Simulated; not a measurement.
# NbO6ClBa2, BLYP: a self-consistent calculation at fixed positions

Program: an electronic-structure code (development build), plane waves with its own PAW datasets. The cell is a known structure type with other elements put in, at an estimated volume. It was generated, and needn't be a real material.

## Input

Lengths are in Å, energies in eV and positions fractional. Keys for the starting density, mixing and convergence are left out.

```yaml
crystal:
  lattice:
    - [0.0, 6.015736, 0.0]
    - [6.015736, 0.0, 0.0]
    - [3.007868, 3.007868, -4.272198]
  atoms:
    - { symbol: Nb, position: [0.5, 0.5, 0.0] }
    - { symbol: O, position: [0.269, 0.269, 0.462] }
    - { symbol: O, position: [0.731, 0.731, 0.538] }
    - { symbol: Cl, position: [0.0, 0.0, 0.0] }
    - { symbol: O, position: [0.3, 0.242, 0.0] }
    - { symbol: O, position: [0.242, 0.7, 0.0] }
    - { symbol: O, position: [0.7, 0.758, 0.0] }
    - { symbol: O, position: [0.758, 0.3, 0.0] }
    - { symbol: Ba, position: [0.75, 0.25, 0.5] }
    - { symbol: Ba, position: [0.25, 0.75, 0.5] }
kpoints:
  mp_grid: { grid: [4, 4, 4], shift: [0.0, 0.0, 0.0] }
magnetization:
  spin_polarized: false
scf:
  occupations: { method: fermi_dirac }
  lower_state_search: "off"
hamiltonian:
  pseudopotentials: { kind: paw }
  xc: blyp
basis:
  ecutwfc: 420
```

## Result

- Free energy: -21006.3190 eV per cell, -2100.6319 eV per atom (its zero depends on the PAW datasets)
- Energy extrapolated to zero smearing: -21006.2497 eV per cell
- Valence electrons: 76
- k-points at the start of the run: 14
- Spin: not polarised

Electrons near each atom are the smooth valence density's integral over a sphere (radii in Å: Nb 1.40, O 0.95, Cl 1.28, Ba 1.40). The spheres may overlap, only waves up to 11 Å⁻¹ are summed, and the values aren't ionic charges.

| Atom | Electrons |
|---|---|
| Nb 1 | 12.22 |
| O 2 | 5.61 |
| O 3 | 5.61 |
| Cl 4 | 5.88 |
| O 5 | 5.62 |
| O 6 | 5.62 |
| O 7 | 5.62 |
| O 8 | 5.62 |
| Ba 9 | 7.33 |
| Ba 10 | 7.33 |

Long-wave Fourier components of the smooth valence density, as its integral over the cell times exp(-iG·r), in electrons:

| h k l | d, Å | Re | Im |
|---|---|---|---|
| 0 1 0 | 4.919 | -8.59 | 0.00 |
| 0 1 1 | 4.919 | -8.59 | 0.00 |
| 1 0 0 | 4.919 | -8.59 | 0.00 |
| 1 0 1 | 4.919 | -8.59 | 0.00 |
| 0 0 1 | 4.272 | 13.4 | 0.00 |
| 1 1 1 | 4.254 | 12.7 | 0.00 |
| 1 -1 0 | 4.254 | 12.7 | 0.00 |
| 1 1 0 | 3.014 | 7.85 | 0.00 |
| 1 1 2 | 3.014 | 7.85 | 0.00 |
| 1 -1 1 | 3.014 | 7.85 | 0.00 |
| 1 -1 -1 | 3.014 | 7.85 | 0.00 |
| 0 2 1 | 3.008 | 9.61 | 0.00 |
| 2 0 1 | 3.008 | 9.61 | 0.00 |
| 0 1 2 | 2.574 | -2.16 | 0.00 |

This state isn't known to be the ground state.
